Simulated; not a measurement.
# Er3Co9, a composed functional: a self-consistent calculation at fixed positions

Program: an electronic-structure code (development build), plane waves with its own PAW datasets. The cell is strained, with displaced atoms. It was generated, and needn't be a real material.

## Input

Lengths are in Å, energies in eV and positions fractional. Keys for the starting density, mixing and convergence are left out.

```yaml
crystal:
  lattice:
    - [2.450876, 4.366996, -0.167314]
    - [-2.47076, 4.378475, -0.128209]
    - [-2.527618, 1.186312, 7.898917]
  atoms:
    - { symbol: Er, position: [0.139373, 0.717993, 0.4201] }
    - { symbol: Er, position: [0.862933, 0.279317, 0.581629] }
    - { symbol: Co, position: [0.504225, 0.9954, 0.503819] }
    - { symbol: Co, position: [0.342214, 0.327169, 0.994886] }
    - { symbol: Co, position: [0.662137, 0.658011, 0.006834] }
    - { symbol: Co, position: [0.590493, 0.834946, 0.242276] }
    - { symbol: Co, position: [0.57917, 0.354544, 0.238189] }
    - { symbol: Co, position: [0.070769, 0.342094, 0.245227] }
    - { symbol: Co, position: [0.415585, 0.162913, 0.760071] }
    - { symbol: Co, position: [0.918273, 0.663765, 0.75439] }
    - { symbol: Co, position: [0.41225, 0.67109, 0.756745] }
    - { symbol: Er, position: [0.001873, 0.999159, 0.997633] }
kpoints:
  mp_grid: { grid: [4, 5, 3], shift: [0.5, 0.5, 0.0] }
magnetization:
  spin_polarized: false
scf:
  occupations: { method: gaussian, width: 0.0132 }
  lower_state_search: standard
hamiltonian:
  pseudopotentials: { kind: paw }
  xc: { exchange: r2scan, correlation: pbe }
basis:
  ecutwfc: 500
```

## Result

- Free energy: -82457.8898 eV per cell, -6871.4908 eV per atom (its zero depends on the PAW datasets)
- Energy extrapolated to zero smearing: -82457.8853 eV per cell
- Valence electrons: 219
- k-points at the start of the run: 30
- Spin: not polarised

Electrons near each atom are the smooth valence density's integral over a sphere (radii in Å: Er 1.40, Co 1.39). The spheres may overlap, only waves up to 11 Å⁻¹ are summed, and the values aren't ionic charges.

| Atom | Electrons |
|---|---|
| Er 1 | 20.11 |
| Er 2 | 20.12 |
| Co 3 | 16.85 |
| Co 4 | 16.91 |
| Co 5 | 16.96 |
| Co 6 | 16.94 |
| Co 7 | 16.92 |
| Co 8 | 16.94 |
| Co 9 | 16.96 |
| Co 10 | 16.95 |
| Co 11 | 16.93 |
| Er 12 | 20.02 |

Long-wave Fourier components of the smooth valence density, as its integral over the cell times exp(-iG·r), in electrons:

| h k l | d, Å | Re | Im |
|---|---|---|---|
| 0 0 1 | 7.914 | 5.51 | 0.73 |
| 1 1 0 | 4.346 | -13.4 | -2.04 |
| 0 1 1 | 4.214 | -12.9 | 1.83 |
| 1 0 0 | 4.175 | -14.3 | 0.91 |
| 1 0 -1 | 4.086 | -9.64 | 0.13 |
| 0 1 0 | 4.066 | -5.69 | 1.41 |
| 1 1 1 | 4.008 | -3.75 | -1.04 |
| 0 0 2 | 3.957 | -7.50 | -1.23 |
| 1 1 -1 | 3.638 | 1.99 | 0.28 |
| 0 1 2 | 3.449 | 1.66 | -0.77 |
| 1 0 1 | 3.394 | -0.64 | -0.24 |
| 1 0 -2 | 3.256 | -3.77 | -1.83 |
| 0 1 -1 | 3.218 | -0.31 | -4.48 |
| 1 1 2 | 3.109 | -0.03 | 1.02 |

This state isn't known to be the ground state.
